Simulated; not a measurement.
# Ti2, PBE: a self-consistent calculation at fixed positions

Program: an electronic-structure code (development build), plane waves with its own PAW datasets. The system is an isolated atom, molecule or cluster in a periodic box.

## Input

Lengths are in Å, energies in eV and positions fractional. Keys for the starting density, mixing and convergence are left out.

```yaml
crystal:
  lattice:
    - [10.145571, 0.0, 0.0]
    - [0.0, 8.278261, 0.0]
    - [0.0, 0.0, 8.595266]
  atoms:
    - { symbol: Ti, position: [0.230897, 0.593064, 0.732034] }
    - { symbol: Ti, position: [0.095338, 0.56097, 0.456026] }
kpoints:
  mp_grid: { grid: [1, 1, 1], shift: [0.0, 0.0, 0.0] }
magnetization:
  spin_polarized: false
scf:
  occupations: { method: fermi_dirac }
  lower_state_search: "off"
hamiltonian:
  pseudopotentials: { kind: paw }
  xc: pbe
basis:
  ecutwfc: 420
```

## Result

- Free energy: -4989.4555 eV per cell, -2494.7277 eV per atom (its zero depends on the PAW datasets)
- Energy extrapolated to zero smearing: -4989.1185 eV per cell
- Valence electrons: 24
- k-points at the start of the run: 1
- Spin: not polarised

Electrons near each atom are the smooth valence density's integral over a sphere (radii in Å: Ti 1.40). The spheres may overlap, only waves up to 11 Å⁻¹ are summed, and the values aren't ionic charges.

| Atom | Electrons |
|---|---|
| Ti 1 | 10.50 |
| Ti 2 | 10.50 |

Long-wave Fourier components of the smooth valence density, as its integral over the cell times exp(-iG·r), in electrons:

| h k l | d, Å | Re | Im |
|---|---|---|---|
| 1 0 0 | 10.146 | 10.7 | -17.6 |
| 0 0 1 | 8.595 | -12.1 | 8.09 |
| 0 1 0 | 8.278 | -19.3 | 10.2 |
| 1 0 1 | 6.558 | 0.28 | 6.22 |
| 1 0 -1 | 6.558 | -17.2 | 7.99 |
| 1 1 0 | 6.414 | -1.12 | 18.0 |
| 1 -1 0 | 6.414 | -16.9 | 10.2 |
| 0 1 1 | 5.963 | 5.62 | -10.4 |
| 0 1 -1 | 5.963 | 14.8 | 1.59 |
| 1 1 1 | 5.141 | -1.95 | -3.34 |
| 1 1 -1 | 5.141 | 11.2 | -14.6 |
| 1 -1 1 | 5.141 | 3.19 | -6.79 |
| 1 -1 -1 | 5.141 | 16.8 | 0.83 |
| 2 0 0 | 5.073 | -5.95 | -11.5 |

This state isn't known to be the ground state.
